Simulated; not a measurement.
# Ga2Tl2Li2, PBE: a self-consistent calculation at fixed positions

Program: an electronic-structure code (development build), plane waves with its own PAW datasets. The cell is a known structure type with other elements put in, at an estimated volume. It was generated, and needn't be a real material.

## Input

Lengths are in Å, energies in eV and positions fractional. Keys for the starting density, mixing and convergence are left out.

```yaml
crystal:
  lattice:
    - [4.565393, 0.0, 0.0]
    - [-2.282697, 3.953751, 0.0]
    - [0.0, 0.0, 7.417261]
  atoms:
    - { symbol: Ga, position: [0.3333, 0.6667, 0.059] }
    - { symbol: Ga, position: [0.6666, 0.3333, 0.559] }
    - { symbol: Tl, position: [0.3333, 0.6667, 0.444] }
    - { symbol: Tl, position: [0.6666, 0.3333, 0.944] }
    - { symbol: Li, position: [0.0, 0.0, 0.247] }
    - { symbol: Li, position: [0.0, 0.0, 0.747] }
kpoints:
  mp_grid: { grid: [5, 5, 3], shift: [0.0, 0.0, 0.0] }
magnetization:
  spin_polarized: false
scf:
  occupations: { method: gaussian, width: 0.129 }
  lower_state_search: "off"
hamiltonian:
  pseudopotentials: { kind: paw }
  xc: pbe
basis:
  ecutwfc: 420
```

## Result

- Free energy: -30864.0613 eV per cell, -5144.0102 eV per atom (its zero depends on the PAW datasets)
- Energy extrapolated to zero smearing: -30864.0457 eV per cell
- Valence electrons: 58
- k-points at the start of the run: 24
- Spin: not polarised

Electrons near each atom are the smooth valence density's integral over a sphere (radii in Å: Ga 1.40, Tl 1.40, Li 1.40). The spheres may overlap, only waves up to 11 Å⁻¹ are summed, and the values aren't ionic charges.

| Atom | Electrons |
|---|---|
| Ga 1 | 11.88 |
| Ga 2 | 11.88 |
| Tl 3 | 11.38 |
| Tl 4 | 11.38 |
| Li 5 | 2.45 |
| Li 6 | 2.45 |

Long-wave Fourier components of the smooth valence density, as its integral over the cell times exp(-iG·r), in electrons:

| h k l | d, Å | Re | Im |
|---|---|---|---|
| 0 1 0 | 3.954 | -15.0 | 0.00 |
| 1 0 0 | 3.954 | -15.0 | -0.01 |
| 1 -1 0 | 3.954 | -15.0 | -0.01 |
| 0 0 2 | 3.709 | 23.6 | -2.86 |
| 0 1 1 | 3.489 | 10.9 | 2.80 |
| 0 1 -1 | 3.489 | -10.9 | 2.80 |
| 1 0 1 | 3.489 | -10.9 | -2.80 |
| 1 0 -1 | 3.489 | 10.9 | -2.79 |
| 1 -1 1 | 3.489 | 10.9 | 2.80 |
| 1 -1 -1 | 3.489 | -10.9 | 2.79 |
| 0 1 2 | 2.705 | -14.3 | 1.69 |
| 0 1 -2 | 2.705 | -14.3 | -1.69 |
| 1 0 2 | 2.705 | -14.3 | 1.69 |
| 1 0 -2 | 2.705 | -14.3 | -1.70 |

This state isn't known to be the ground state.
